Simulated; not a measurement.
# Os2, a composed functional: a self-consistent calculation at fixed positions

Program: an electronic-structure code (development build), plane waves with its own PAW datasets. The cell is strained, with displaced atoms. It was generated, and needn't be a real material.

## Input

Lengths are in Å, energies in eV and positions fractional. Keys for the starting density, mixing and convergence are left out.

```yaml
crystal:
  lattice:
    - [1.379134, 2.393405, 0.013115]
    - [-1.378628, 2.393112, -0.001953]
    - [0.023792, 0.010176, 4.362758]
  atoms:
    - { symbol: Os, position: [0.28277, 0.278589, 0.327126] }
    - { symbol: Os, position: [0.673193, 0.635743, 0.743633] }
kpoints:
  mp_grid: { grid: [7, 7, 4], shift: [0.0, 0.5, 0.0] }
magnetization:
  spin_polarized: false
scf:
  occupations: { method: fermi_dirac, width: 0.0496 }
  lower_state_search: "off"
hamiltonian:
  pseudopotentials: { kind: paw }
  xc: { exchange: r2scan, correlation: pbe }
basis:
  ecutwfc: 500
```

## Result

- Free energy: -22789.7003 eV per cell, -11394.8501 eV per atom (its zero depends on the PAW datasets)
- Energy extrapolated to zero smearing: -22789.6926 eV per cell
- Valence electrons: 32
- k-points at the start of the run: 99
- Spin: not polarised

Electrons near each atom are the smooth valence density's integral over a sphere (radii in Å: Os 1.40). The spheres may overlap, only waves up to 11 Å⁻¹ are summed, and the values aren't ionic charges.

| Atom | Electrons |
|---|---|
| Os 1 | 15.42 |
| Os 2 | 15.42 |

Long-wave Fourier components of the smooth valence density, as its integral over the cell times exp(-iG·r), in electrons:

| h k l | d, Å | Re | Im |
|---|---|---|---|
| 0 0 1 | 4.362 | -6.13 | 1.39 |
| 1 1 0 | 2.393 | -8.85 | -3.82 |
| 1 0 0 | 2.390 | -4.55 | -0.63 |
| 0 1 0 | 2.389 | -5.72 | -1.58 |
| 0 0 2 | 2.181 | -9.20 | 4.38 |
| 1 0 1 | 2.106 | -9.08 | 0.76 |
| 1 1 1 | 2.102 | 9.58 | 1.80 |
| 0 1 -1 | 2.102 | 9.64 | 5.16 |
| 1 1 -1 | 2.094 | -4.44 | -3.24 |
| 0 1 1 | 2.089 | -8.26 | -0.39 |
| 1 0 -1 | 2.086 | 10.2 | 3.86 |
| 1 0 2 | 1.621 | 4.68 | -1.48 |
| 0 1 -2 | 1.617 | -0.38 | -0.33 |
| 1 1 2 | 1.616 | 1.52 | -0.06 |

This state isn't known to be the ground state.
